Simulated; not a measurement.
# F4Cl4Sn4, a composed functional: a self-consistent calculation at fixed positions

Program: an electronic-structure code (development build), plane waves with its own PAW datasets. The cell is strained, with displaced atoms. It was generated, and needn't be a real material.

## Input

Lengths are in Å, energies in eV and positions fractional. Keys for the starting density, mixing and convergence are left out.

```yaml
crystal:
  lattice:
    - [6.102523, -0.008913, 0.032338]
    - [-0.006351, 4.278836, 0.028031]
    - [0.053507, 0.065092, 10.020439]
  atoms:
    - { symbol: F, position: [0.394307, 0.258424, 0.521795] }
    - { symbol: F, position: [0.098481, 0.757952, 0.018768] }
    - { symbol: F, position: [0.902113, 0.246613, 0.981788] }
    - { symbol: F, position: [0.600142, 0.747985, 0.479337] }
    - { symbol: Cl, position: [0.400521, 0.263835, 0.861739] }
    - { symbol: Cl, position: [0.11479, 0.760205, 0.362626] }
    - { symbol: Cl, position: [0.896266, 0.256073, 0.642871] }
    - { symbol: Cl, position: [0.593127, 0.757719, 0.138544] }
    - { symbol: Sn, position: [0.211851, 0.25775, 0.0925] }
    - { symbol: Sn, position: [0.287254, 0.746344, 0.590128] }
    - { symbol: Sn, position: [0.695819, 0.244496, 0.414758] }
    - { symbol: Sn, position: [0.797877, 0.756361, 0.911623] }
kpoints:
  mp_grid: { grid: [3, 4, 2], shift: [0.0, 0.5, 0.5] }
magnetization:
  spin_polarized: false
scf:
  occupations: { method: fermi_dirac }
  lower_state_search: "off"
hamiltonian:
  pseudopotentials: { kind: paw }
  xc: { exchange: { pbe: 0.75, rpw86: 0.25 }, correlation: lyp }
basis:
  ecutwfc: 420
```

## Result

- Free energy: -31723.9000 eV per cell, -2643.6583 eV per atom (its zero depends on the PAW datasets)
- Energy extrapolated to zero smearing: -31723.9000 eV per cell
- Valence electrons: 112
- k-points at the start of the run: 12
- Spin: not polarised

Electrons near each atom are the smooth valence density's integral over a sphere (radii in Å: F 0.96, Cl 1.28, Sn 1.40). The spheres may overlap, only waves up to 11 Å⁻¹ are summed, and the values aren't ionic charges.

| Atom | Electrons |
|---|---|
| F 1 | 6.74 |
| F 2 | 6.73 |
| F 3 | 6.72 |
| F 4 | 6.73 |
| Cl 5 | 6.21 |
| Cl 6 | 6.22 |
| Cl 7 | 6.21 |
| Cl 8 | 6.21 |
| Sn 9 | 12.00 |
| Sn 10 | 12.04 |
| Sn 11 | 12.05 |
| Sn 12 | 12.04 |

Long-wave Fourier components of the smooth valence density, as its integral over the cell times exp(-iG·r), in electrons:

| h k l | d, Å | Re | Im |
|---|---|---|---|
| 0 0 1 | 10.019 | -0.08 | 0.23 |
| 1 0 0 | 6.102 | -0.72 | -1.26 |
| 1 0 1 | 5.237 | 18.7 | 1.58 |
| 1 0 -1 | 5.187 | 20.3 | -0.71 |
| 0 0 2 | 5.010 | 39.9 | -0.56 |
| 0 1 0 | 4.279 | 0.00 | 0.02 |
| 0 1 1 | 3.954 | -2.81 | -0.60 |
| 0 1 -1 | 3.916 | 3.73 | 0.87 |
| 1 0 2 | 3.892 | -26.0 | 0.05 |
| 1 0 -2 | 3.852 | 25.7 | 0.84 |
| 1 -1 0 | 3.508 | 0.60 | 0.37 |
| 1 1 0 | 3.498 | 1.00 | 2.34 |
| 0 0 3 | 3.340 | -0.55 | -0.27 |
| 1 1 1 | 3.320 | -21.4 | 0.76 |

This state isn't known to be the ground state.
